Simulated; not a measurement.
# CdSbSm, PBE: a self-consistent calculation at fixed positions

Program: an electronic-structure code (development build), plane waves with its own PAW datasets. The cell is a known structure type with other elements put in, then strained and with its atoms displaced. It was generated, and needn't be a real material.

## Input

Lengths are in Å, energies in eV and positions fractional. Keys for the starting density, mixing and convergence are left out.

```yaml
crystal:
  lattice:
    - [-0.039064, 3.267069, 3.425909]
    - [3.175261, 0.006925, 3.379919]
    - [3.142646, 3.188464, 0.039541]
  atoms:
    - { symbol: Cd, position: [0.51046, 0.497671, 0.503938] }
    - { symbol: Sb, position: [0.015399, 0.988476, 0.986529] }
    - { symbol: Sm, position: [0.24141, 0.247195, 0.242583] }
kpoints:
  mp_grid: { grid: [5, 5, 5], shift: [0.5, 0.5, 0.5] }
magnetization:
  spin_polarized: false
scf:
  occupations: { method: fermi_dirac }
  lower_state_search: "off"
hamiltonian:
  pseudopotentials: { kind: paw }
  xc: pbe
basis:
  ecutwfc: 420
```

## Result

- Free energy: -22978.6381 eV per cell, -7659.5460 eV per atom (its zero depends on the PAW datasets)
- Energy extrapolated to zero smearing: -22978.2955 eV per cell
- Valence electrons: 51
- k-points at the start of the run: 63
- Spin: not polarised

Electrons near each atom are the smooth valence density's integral over a sphere (radii in Å: Cd 1.40, Sb 1.40, Sm 1.40). The spheres may overlap, only waves up to 11 Å⁻¹ are summed, and the values aren't ionic charges.

| Atom | Electrons |
|---|---|
| Cd 1 | 19.00 |
| Sb 2 | 13.43 |
| Sm 3 | 14.15 |

Long-wave Fourier components of the smooth valence density, as its integral over the cell times exp(-iG·r), in electrons:

| h k l | d, Å | Re | Im |
|---|---|---|---|
| 1 0 0 | 3.826 | -4.22 | -10.6 |
| 1 1 1 | 3.762 | -6.01 | 12.2 |
| 0 1 0 | 3.757 | -4.63 | -9.94 |
| 0 0 1 | 3.704 | -4.34 | -9.09 |
| 1 1 0 | 3.382 | 14.6 | -1.68 |
| 1 0 1 | 3.223 | 14.2 | -2.33 |
| 0 1 1 | 3.178 | 14.0 | 0.74 |
| 2 1 1 | 2.364 | 24.5 | -0.69 |
| 1 0 -1 | 2.318 | 24.1 | -1.65 |
| 1 2 1 | 2.314 | 24.0 | 1.12 |
| 0 1 -1 | 2.304 | 24.0 | 0.15 |
| 1 -1 0 | 2.289 | 23.7 | -1.79 |
| 1 1 2 | 2.238 | 23.0 | 0.91 |
| 2 1 0 | 2.038 | -4.12 | 5.54 |

This state isn't known to be the ground state.
